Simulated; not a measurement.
# NaCd4P3, r2SCAN: a self-consistent calculation at fixed positions

Program: an electronic-structure code (development build), plane waves with its own PAW datasets. The cell is a known structure type with other elements put in, at an estimated volume. It was generated, and needn't be a real material.

## Input

Lengths are in Å, energies in eV and positions fractional. Keys for the starting density, mixing and convergence are left out.

```yaml
crystal:
  lattice:
    - [4.25408, 0.0, 0.0]
    - [-2.12704, 3.684147, 0.0]
    - [-2.12704, 1.228049, 11.524606]
  atoms:
    - { symbol: Na, position: [0.5, 0.5, 0.5] }
    - { symbol: Cd, position: [0.09027, 0.90973, 0.27081] }
    - { symbol: Cd, position: [0.90973, 0.09027, 0.72919] }
    - { symbol: Cd, position: [0.30177, 0.69823, 0.90531] }
    - { symbol: Cd, position: [0.69823, 0.30177, 0.09469] }
    - { symbol: P, position: [0.22904, 0.77096, 0.68712] }
    - { symbol: P, position: [0.77096, 0.22904, 0.31288] }
    - { symbol: P, position: [0.0, 0.0, 0.0] }
kpoints:
  mp_grid: { grid: [5, 5, 2], shift: [0.0, 0.0, 0.5] }
magnetization:
  spin_polarized: false
scf:
  occupations: { method: fermi_dirac }
  lower_state_search: "off"
hamiltonian:
  pseudopotentials: { kind: paw }
  xc: r2scan
basis:
  ecutwfc: 500
```

## Result

- Free energy: -36840.6297 eV per cell, -4605.0787 eV per atom (its zero depends on the PAW datasets)
- Energy extrapolated to zero smearing: -36840.6255 eV per cell
- Valence electrons: 104
- k-points at the start of the run: 15
- Spin: not polarised

Electrons near each atom are the smooth valence density's integral over a sphere (radii in Å: Na 1.40, Cd 1.40, P 1.39). The spheres may overlap, only waves up to 11 Å⁻¹ are summed, and the values aren't ionic charges.

| Atom | Electrons |
|---|---|
| Na 1 | 8.15 |
| Cd 2 | 18.88 |
| Cd 3 | 18.88 |
| Cd 4 | 18.80 |
| Cd 5 | 18.80 |
| P 6 | 4.64 |
| P 7 | 4.64 |
| P 8 | 4.57 |

Long-wave Fourier components of the smooth valence density, as its integral over the cell times exp(-iG·r), in electrons:

| h k l | d, Å | Re | Im |
|---|---|---|---|
| 0 0 1 | 11.525 | 19.3 | 0.00 |
| 0 0 2 | 5.762 | -14.7 | 0.00 |
| 0 0 3 | 3.841 | 6.04 | 0.00 |
| 0 1 0 | 3.663 | 12.0 | 0.00 |
| 1 0 0 | 3.663 | 12.0 | 0.00 |
| 1 -1 -1 | 3.663 | 12.0 | 0.00 |
| 0 1 1 | 3.603 | -6.46 | 0.00 |
| 1 0 -1 | 3.603 | -6.46 | 0.00 |
| 1 -1 0 | 3.603 | -6.46 | 0.00 |
| 0 1 -1 | 3.389 | 2.39 | 0.00 |
| 1 0 1 | 3.389 | 2.39 | 0.00 |
| 1 -1 -2 | 3.389 | 2.39 | 0.00 |
| 0 1 2 | 3.251 | -57.3 | 0.00 |
| 1 0 -2 | 3.251 | -57.3 | 0.00 |

This state isn't known to be the ground state.
